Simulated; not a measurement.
# BaDy2CoO5, PBE: a self-consistent calculation at fixed positions

Program: an electronic-structure code (development build), plane waves with its own PAW datasets. The cell matches entry 2002135 of the Crystallography Open Database, at 0.965 times its volume per atom.

## Input

Lengths are in Å, energies in eV and positions fractional. Keys for the starting density, mixing and convergence are left out.

```yaml
crystal:
  lattice:
    - [-1.85500654, 2.86426843, 5.68802806]
    - [1.85500654, -2.86426843, 5.68802806]
    - [1.85500654, 2.86426843, -5.68802806]
  atoms:
    - { symbol: Ba, position: [0.0, 0.0, 0.0] }
    - { symbol: Dy, position: [0.7036, 0.2036, 0.5] }
    - { symbol: Dy, position: [0.2964, 0.7964, 0.5] }
    - { symbol: Co, position: [0.5, 0.5, 0.0] }
    - { symbol: O, position: [0.5, 0.0, 0.5] }
    - { symbol: O, position: [0.109, 0.351, 0.758] }
    - { symbol: O, position: [0.593, 0.351, 0.242] }
    - { symbol: O, position: [0.891, 0.649, 0.242] }
    - { symbol: O, position: [0.407, 0.649, 0.758] }
kpoints:
  mp_grid: { grid: [4, 5, 6], shift: [0.0, 0.0, 0.0] }
magnetization:
  spin_polarized: true
scf:
  occupations: { method: fermi_dirac }
hamiltonian:
  pseudopotentials: { kind: paw }
  xc: pbe
basis:
  ecutwfc: 420
```

## Result

- Free energy: -35134.7291 eV per cell, -3903.8588 eV per atom (its zero depends on the PAW datasets)
- Energy extrapolated to zero smearing: -35134.5480 eV per cell
- Valence electrons: 97
- k-points at the start of the run: 62
- Spin: collinear
- Total spin moment of the cell: about 12.2 μB

Electrons near each atom are the smooth valence density's integral over a sphere (radii in Å: Ba 1.40, Dy 1.40, Co 1.39, O 0.95). The spheres may overlap, only waves up to 11 Å⁻¹ are summed, and the values aren't ionic charges. The spin moments are the program's own, from other spheres that don't overlap.

| Atom | Electrons | Spin moment, μB |
|---|---|---|
| Ba 1 | 7.38 | -0.01 |
| Dy 2 | 18.00 | 4.79 |
| Dy 3 | 18.00 | 4.79 |
| Co 4 | 17.17 | 1.85 |
| O 5 | 5.79 | 0.12 |
| O 6 | 5.68 | 0.07 |
| O 7 | 5.67 | 0.07 |
| O 8 | 5.68 | 0.07 |
| O 9 | 5.67 | 0.07 |

Long-wave Fourier components of the smooth valence density, as the integral over the cell of the density times exp(-iG·r), in electrons:

| h k l | d, Å | Re | Im |
|---|---|---|---|
| 1 1 -1 | 5.688 | -7.08 | 0.00 |
| 0 1 -1 | 5.117 | -24.1 | 0.00 |
| 1 0 0 | 5.117 | -24.1 | 0.00 |
| 0 1 0 | 3.527 | -7.83 | 0.00 |
| 1 0 -1 | 3.527 | -7.83 | 0.00 |
| 1 2 -2 | 3.162 | 7.28 | 0.00 |
| 2 1 -1 | 3.162 | 7.28 | 0.00 |
| 0 0 1 | 3.114 | -13.2 | 0.00 |
| 1 -1 0 | 3.114 | -13.2 | 0.00 |
| 1 -1 1 | 2.864 | 26.4 | 0.00 |
| 2 2 -2 | 2.844 | 14.7 | 0.00 |
| 0 2 -1 | 2.732 | 29.9 | 0.00 |
| 1 1 0 | 2.732 | 29.9 | 0.00 |
| 1 1 -2 | 2.732 | 29.9 | 0.00 |

This state isn't known to be the ground state. An open f shell has many self-consistent states, and a run often ends in a higher one.
